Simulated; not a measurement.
# TbC12, r2SCAN: a self-consistent calculation at fixed positions

Program: an electronic-structure code (development build), plane waves with its own PAW datasets. The cell is disordered. It was generated, and needn't be a real material.

## Input

Lengths are in Å, energies in eV and positions fractional. Keys for the starting density, mixing and convergence are left out.

```yaml
crystal:
  lattice:
    - [4.990197, -0.512072, 0.165838]
    - [-0.520272, 4.522675, -1.231693]
    - [0.453137, 0.597647, 5.507143]
  atoms:
    - { symbol: Tb, position: [0.861911, 0.396787, 0.162022] }
    - { symbol: C, position: [0.236411, 0.47704, 0.501042] }
    - { symbol: C, position: [0.962114, 0.871812, 0.915848] }
    - { symbol: C, position: [0.260134, 0.071033, 0.47356] }
    - { symbol: C, position: [0.978895, 0.221516, 0.683318] }
    - { symbol: C, position: [0.611838, 0.842945, 0.135312] }
    - { symbol: C, position: [0.24939, 0.91386, 0.134038] }
    - { symbol: C, position: [0.323091, 0.07778, 0.820649] }
    - { symbol: C, position: [0.890076, 0.947319, 0.397006] }
    - { symbol: C, position: [0.377586, 0.490882, 0.171062] }
    - { symbol: C, position: [0.250931, 0.651756, 0.833827] }
    - { symbol: C, position: [0.619591, 0.147514, 0.573665] }
    - { symbol: C, position: [0.588517, 0.713806, 0.556031] }
kpoints:
  mp_grid: { grid: [4, 4, 4], shift: [0.5, 0.0, 0.5] }
magnetization:
  spin_polarized: false
scf:
  occupations: { method: fermi_dirac }
  lower_state_search: standard
hamiltonian:
  pseudopotentials: { kind: paw }
  xc: r2scan
basis:
  ecutwfc: 500
```

## Result

- Free energy: -12929.7970 eV per cell, -994.5998 eV per atom (its zero depends on the PAW datasets)
- Energy extrapolated to zero smearing: -12929.7086 eV per cell
- Valence electrons: 67
- k-points at the start of the run: 32
- Spin: not polarised

Electrons near each atom are the smooth valence density's integral over a sphere (radii in Å: Tb 1.40, C 1.06). The spheres may overlap, only waves up to 11 Å⁻¹ are summed, and the values aren't ionic charges.

| Atom | Electrons |
|---|---|
| Tb 1 | 16.83 |
| C 2 | 3.55 |
| C 3 | 3.41 |
| C 4 | 3.55 |
| C 5 | 3.45 |
| C 6 | 3.44 |
| C 7 | 3.49 |
| C 8 | 3.39 |
| C 9 | 3.58 |
| C 10 | 3.42 |
| C 11 | 3.44 |
| C 12 | 3.49 |
| C 13 | 3.33 |

Long-wave Fourier components of the smooth valence density, as its integral over the cell times exp(-iG·r), in electrons:

| h k l | d, Å | Re | Im |
|---|---|---|---|
| 0 0 1 | 5.469 | 3.60 | -10.7 |
| 1 0 0 | 4.888 | 7.46 | 3.06 |
| 0 1 0 | 4.555 | -3.31 | -4.95 |
| 0 1 -1 | 3.783 | -2.05 | -7.65 |
| 1 0 1 | 3.778 | 14.6 | -1.61 |
| 1 -1 0 | 3.732 | -8.80 | 1.86 |
| 1 0 -1 | 3.524 | -4.17 | 6.95 |
| 1 -1 1 | 3.366 | -9.14 | 2.04 |
| 0 1 1 | 3.272 | -7.98 | 9.82 |
| 1 1 0 | 3.039 | 0.70 | -10.2 |
| 1 -1 -1 | 2.860 | -5.33 | -10.5 |
| 0 0 2 | 2.734 | -1.96 | -12.0 |
| 1 1 -1 | 2.720 | 9.31 | -6.00 |
| 1 1 1 | 2.597 | -6.33 | -4.99 |

This state isn't known to be the ground state.
